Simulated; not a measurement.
# P2I4, r2SCAN: a self-consistent calculation at fixed positions

Program: an electronic-structure code (development build), plane waves with its own PAW datasets. The cell is strained, with displaced atoms. It was generated, and needn't be a real material.

## Input

Lengths are in Å, energies in eV and positions fractional. Keys for the starting density, mixing and convergence are left out.

```yaml
crystal:
  lattice:
    - [4.441235, 0.012857, 0.034597]
    - [1.02274, 6.696777, 0.17252]
    - [2.091123, 1.033366, 6.828893]
  atoms:
    - { symbol: P, position: [0.597034, 0.123214, 0.955271] }
    - { symbol: P, position: [0.410721, 0.870128, 0.024466] }
    - { symbol: I, position: [0.443642, 0.238883, 0.672895] }
    - { symbol: I, position: [0.571748, 0.759909, 0.33991] }
    - { symbol: I, position: [0.170401, 0.323837, 0.225566] }
    - { symbol: I, position: [0.765709, 0.701906, 0.808387] }
kpoints:
  mp_grid: { grid: [4, 3, 3], shift: [0.0, 0.0, 0.5] }
magnetization:
  spin_polarized: false
scf:
  occupations: { method: gaussian, width: 0.0265 }
  lower_state_search: "off"
hamiltonian:
  pseudopotentials: { kind: paw }
  xc: r2scan
basis:
  ecutwfc: 500
```

## Result

- Free energy: -31629.0753 eV per cell, -5271.5126 eV per atom (its zero depends on the PAW datasets)
- Energy extrapolated to zero smearing: -31629.0753 eV per cell
- Valence electrons: 78
- k-points at the start of the run: 19
- Spin: not polarised

Electrons near each atom are the smooth valence density's integral over a sphere (radii in Å: P 1.39, I 1.40). The spheres may overlap, only waves up to 11 Å⁻¹ are summed, and the values aren't ionic charges.

| Atom | Electrons |
|---|---|
| P 1 | 4.97 |
| P 2 | 5.15 |
| I 3 | 15.19 |
| I 4 | 15.08 |
| I 5 | 15.03 |
| I 6 | 15.23 |

Long-wave Fourier components of the smooth valence density, as its integral over the cell times exp(-iG·r), in electrons:

| h k l | d, Å | Re | Im |
|---|---|---|---|
| 0 0 1 | 6.785 | 0.49 | 0.14 |
| 0 1 0 | 6.594 | -3.58 | 0.99 |
| 0 1 1 | 5.201 | 1.63 | 4.81 |
| 0 1 -1 | 4.366 | 0.56 | -0.69 |
| 1 0 0 | 4.220 | -20.7 | 2.69 |
| 1 0 1 | 4.128 | -6.26 | -4.00 |
| 1 1 1 | 3.867 | -19.4 | 0.99 |
| 1 1 0 | 3.724 | -34.8 | -2.34 |
| 1 -1 0 | 3.406 | 19.7 | 4.68 |
| 0 0 2 | 3.393 | -26.0 | 5.52 |
| 0 2 0 | 3.297 | -37.1 | 2.39 |
| 0 1 2 | 3.255 | -18.3 | 2.97 |
| 1 -1 1 | 3.219 | 27.2 | 1.65 |
| 1 0 -1 | 3.210 | 20.3 | 6.76 |

This state isn't known to be the ground state.
